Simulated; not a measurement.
# Pt4As7In, PBE: a self-consistent calculation at fixed positions

Program: an electronic-structure code (development build), plane waves with its own PAW datasets. The cell is a crystal's, with a point defect. It was generated, and needn't be a real material.

## Input

Lengths are in Å, energies in eV and positions fractional. Keys for the starting density, mixing and convergence are left out.

```yaml
crystal:
  lattice:
    - [5.793337, -0.13362, -0.022153]
    - [-0.13362, 6.089874, 0.000328]
    - [-0.022153, 0.000328, 5.812332]
  atoms:
    - { symbol: Pt, position: [0.996592, 0.010404, 0.983629] }
    - { symbol: Pt, position: [0.511104, 0.002519, 0.495454] }
    - { symbol: Pt, position: [0.495179, 0.465543, 0.001233] }
    - { symbol: Pt, position: [0.994284, 0.497019, 0.503707] }
    - { symbol: As, position: [0.396316, 0.380819, 0.371139] }
    - { symbol: As, position: [0.110325, 0.613806, 0.871265] }
    - { symbol: As, position: [0.892454, 0.089657, 0.600473] }
    - { symbol: As, position: [0.617849, 0.902854, 0.127175] }
    - { symbol: As, position: [0.609218, 0.627139, 0.623904] }
    - { symbol: As, position: [0.882222, 0.394454, 0.135126] }
    - { symbol: As, position: [0.111221, 0.877643, 0.376787] }
    - { symbol: In, position: [0.372207, 0.12964, 0.867162] }
kpoints:
  mp_grid: { grid: [3, 3, 3], shift: [0.0, 0.5, 0.5] }
magnetization:
  spin_polarized: false
scf:
  occupations: { method: fermi_dirac }
  lower_state_search: "off"
hamiltonian:
  pseudopotentials: { kind: paw }
  xc: pbe
basis:
  ecutwfc: 420
```

## Result

- Free energy: -89683.2578 eV per cell, -7473.6048 eV per atom (its zero depends on the PAW datasets)
- Energy extrapolated to zero smearing: -89683.2082 eV per cell
- Valence electrons: 190
- k-points at the start of the run: 14
- Spin: not polarised

Electrons near each atom are the smooth valence density's integral over a sphere (radii in Å: Pt 1.40, As 1.40, In 1.40). The spheres may overlap, only waves up to 11 Å⁻¹ are summed, and the values aren't ionic charges.

| Atom | Electrons |
|---|---|
| Pt 1 | 17.42 |
| Pt 2 | 17.52 |
| Pt 3 | 17.54 |
| Pt 4 | 17.40 |
| As 5 | 14.45 |
| As 6 | 14.37 |
| As 7 | 14.63 |
| As 8 | 14.37 |
| As 9 | 14.33 |
| As 10 | 14.45 |
| As 11 | 14.41 |
| In 12 | 12.27 |

Long-wave Fourier components of the smooth valence density, as its integral over the cell times exp(-iG·r), in electrons:

| h k l | d, Å | Re | Im |
|---|---|---|---|
| 0 1 0 | 6.085 | 0.09 | -2.26 |
| 0 0 1 | 5.812 | -4.22 | -2.02 |
| 1 0 0 | 5.789 | 2.26 | 3.13 |
| 1 -1 0 | 4.292 | 2.64 | -0.39 |
| 0 1 -1 | 4.203 | 0.04 | -3.64 |
| 0 1 1 | 4.203 | -6.63 | -4.37 |
| 1 0 -1 | 4.117 | -1.53 | -4.56 |
| 1 1 0 | 4.103 | 1.16 | 6.81 |
| 1 0 1 | 4.086 | 2.55 | 1.70 |
| 1 -1 -1 | 3.462 | 15.4 | -5.86 |
| 1 -1 1 | 3.443 | 11.3 | 3.18 |
| 1 1 -1 | 3.361 | 13.2 | 1.26 |
| 1 1 1 | 3.343 | 14.0 | 3.13 |
| 0 2 0 | 3.043 | 55.0 | 5.90 |

This state isn't known to be the ground state.
